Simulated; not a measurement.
# I6C2H2, r2SCAN: a self-consistent calculation at fixed positions

Program: an electronic-structure code (development build), plane waves with its own PAW datasets. The cell is a known structure type with other elements put in, at an estimated volume, with no exact symmetry. It was generated, and needn't be a real material.

## Input

Lengths are in Å, energies in eV and positions fractional. Keys for the starting density, mixing and convergence are left out.

```yaml
crystal:
  lattice:
    - [3.44410983, 5.87566479, -0.06064911]
    - [-3.59549365, 5.96306614, -0.06001859]
    - [-0.00069479, -0.07680789, 7.74389465]
  atoms:
    - { symbol: I, position: [0.352666, 0.686684, 0.99833] }
    - { symbol: I, position: [0.320875, 0.068429, 0.490033] }
    - { symbol: I, position: [0.94465, 0.361757, 0.020516] }
    - { symbol: I, position: [0.636686, 0.318699, 0.496876] }
    - { symbol: I, position: [0.699192, 0.947296, 0.013461] }
    - { symbol: I, position: [0.054166, 0.648433, 0.506281] }
    - { symbol: C, position: [0.679842, 0.66387, 0.079853] }
    - { symbol: C, position: [0.344789, 0.340888, 0.60127] }
    - { symbol: H, position: [0.687307, 0.637309, 0.258302] }
    - { symbol: H, position: [0.316234, 0.362883, 0.734583] }
kpoints:
  mp_grid: { grid: [3, 3, 3], shift: [0.0, 0.5, 0.0] }
magnetization:
  spin_polarized: false
scf:
  occupations: { method: fermi_dirac }
  lower_state_search: "off"
hamiltonian:
  pseudopotentials: { kind: paw }
  xc: r2scan
basis:
  ecutwfc: 500
```

## Result

- Free energy: -45699.0735 eV per cell, -4569.9073 eV per atom (its zero depends on the PAW datasets)
- Energy extrapolated to zero smearing: -45699.0734 eV per cell
- Valence electrons: 112
- k-points at the start of the run: 14
- Spin: not polarised

Electrons near each atom are the smooth valence density's integral over a sphere (radii in Å: I 1.40, C 1.06, H 0.66). The spheres may overlap, only waves up to 11 Å⁻¹ are summed, and the values aren't ionic charges.

| Atom | Electrons |
|---|---|
| I 1 | 15.06 |
| I 2 | 15.11 |
| I 3 | 15.16 |
| I 4 | 15.14 |
| I 5 | 15.11 |
| I 6 | 15.07 |
| C 7 | 3.72 |
| C 8 | 3.95 |
| H 9 | 0.60 |
| H 10 | 0.92 |

Long-wave Fourier components of the smooth valence density, as its integral over the cell times exp(-iG·r), in electrons:

| h k l | d, Å | Re | Im |
|---|---|---|---|
| 0 0 1 | 7.743 | -0.06 | -3.37 |
| 0 1 0 | 6.117 | -7.55 | -0.46 |
| 1 0 0 | 5.983 | -5.71 | 0.40 |
| 1 1 0 | 5.917 | -5.17 | 3.30 |
| 0 1 -1 | 4.823 | -1.56 | 19.3 |
| 0 1 1 | 4.777 | 2.13 | 16.9 |
| 1 0 -1 | 4.759 | -3.23 | 18.2 |
| 1 1 -1 | 4.748 | 7.02 | -19.5 |
| 1 0 1 | 4.710 | 7.97 | 16.7 |
| 1 1 1 | 4.656 | -4.61 | -15.7 |
| 0 0 2 | 3.871 | 72.4 | -9.18 |
| 1 -1 0 | 3.519 | -23.5 | -1.53 |
| 1 2 0 | 3.479 | -29.7 | 3.57 |
| 2 1 0 | 3.405 | -20.4 | -0.25 |

This state isn't known to be the ground state.
